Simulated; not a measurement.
# BCeCr3, r2SCAN: a self-consistent calculation at fixed positions

Program: an electronic-structure code (development build), plane waves with its own PAW datasets. The cell is a known structure type with other elements put in, at an estimated volume. It was generated, and needn't be a real material.

## Input

Lengths are in Å, energies in eV and positions fractional. Keys for the starting density, mixing and convergence are left out.

```yaml
crystal:
  lattice:
    - [4.21937006, 0.0, 0.0]
    - [0.0, 4.21937006, 0.0]
    - [0.0, 0.0, 4.21937006]
  atoms:
    - { symbol: B, position: [0.5, 0.5, 0.5] }
    - { symbol: Ce, position: [0.0, 0.0, 0.0], spin: 1.0 }
    - { symbol: Cr, position: [0.0, 0.5, 0.5], spin: -3.0 }
    - { symbol: Cr, position: [0.5, 0.0, 0.5], spin: 3.0 }
    - { symbol: Cr, position: [0.5, 0.5, 0.0], spin: -3.0 }
kpoints:
  mp_grid: { grid: [4, 4, 4], shift: [0.0, 0.0, 0.0] }
magnetization:
  spin_polarized: true
scf:
  occupations: { method: methfessel_paxton, width: 0.0533 }
hamiltonian:
  pseudopotentials: { kind: paw }
  xc: r2scan
basis:
  ecutwfc: 500
```

## Result

- Free energy: -16892.8901 eV per cell, -3378.5780 eV per atom (its zero depends on the PAW datasets)
- Energy extrapolated to zero smearing: -16892.8903 eV per cell
- Valence electrons: 57
- k-points at the start of the run: 18
- Spin: collinear
- Total spin moment of the cell: about -2.7 μB

Electrons near each atom are the smooth valence density's integral over a sphere (radii in Å: B 1.15, Ce 1.40, Cr 1.40). The spheres may overlap, only waves up to 11 Å⁻¹ are summed, and the values aren't ionic charges. The spin moments are the program's own, from other spheres that don't overlap.

| Atom | Electrons | Spin moment, μB |
|---|---|---|
| B 1 | 3.20 | 0.06 |
| Ce 2 | 9.51 | -0.21 |
| Cr 3 | 13.52 | -2.18 |
| Cr 4 | 13.51 | 2.29 |
| Cr 5 | 13.52 | -2.18 |

Long-wave Fourier components of the smooth valence density, as its integral over the cell times exp(-iG·r), in electrons:

| h k l | d, Å | Re | Im |
|---|---|---|---|
| 0 0 1 | 4.219 | -6.20 | 0.00 |
| 0 1 0 | 4.219 | -6.22 | 0.00 |
| 1 0 0 | 4.219 | -6.20 | 0.00 |
| 0 1 1 | 2.983 | -3.45 | 0.00 |
| 0 1 -1 | 2.983 | -3.45 | 0.00 |
| 1 0 1 | 2.983 | -3.44 | 0.00 |
| 1 0 -1 | 2.983 | -3.44 | 0.00 |
| 1 1 0 | 2.983 | -3.45 | 0.00 |
| 1 -1 0 | 2.983 | -3.45 | 0.00 |
| 1 1 1 | 2.436 | 25.8 | 0.00 |
| 1 1 -1 | 2.436 | 25.8 | 0.00 |
| 1 -1 1 | 2.436 | 25.8 | 0.00 |
| 1 -1 -1 | 2.436 | 25.8 | 0.00 |
| 0 0 2 | 2.110 | 23.4 | 0.00 |

This state isn't known to be the ground state. An open f shell has many self-consistent states, and a run often ends in a higher one.
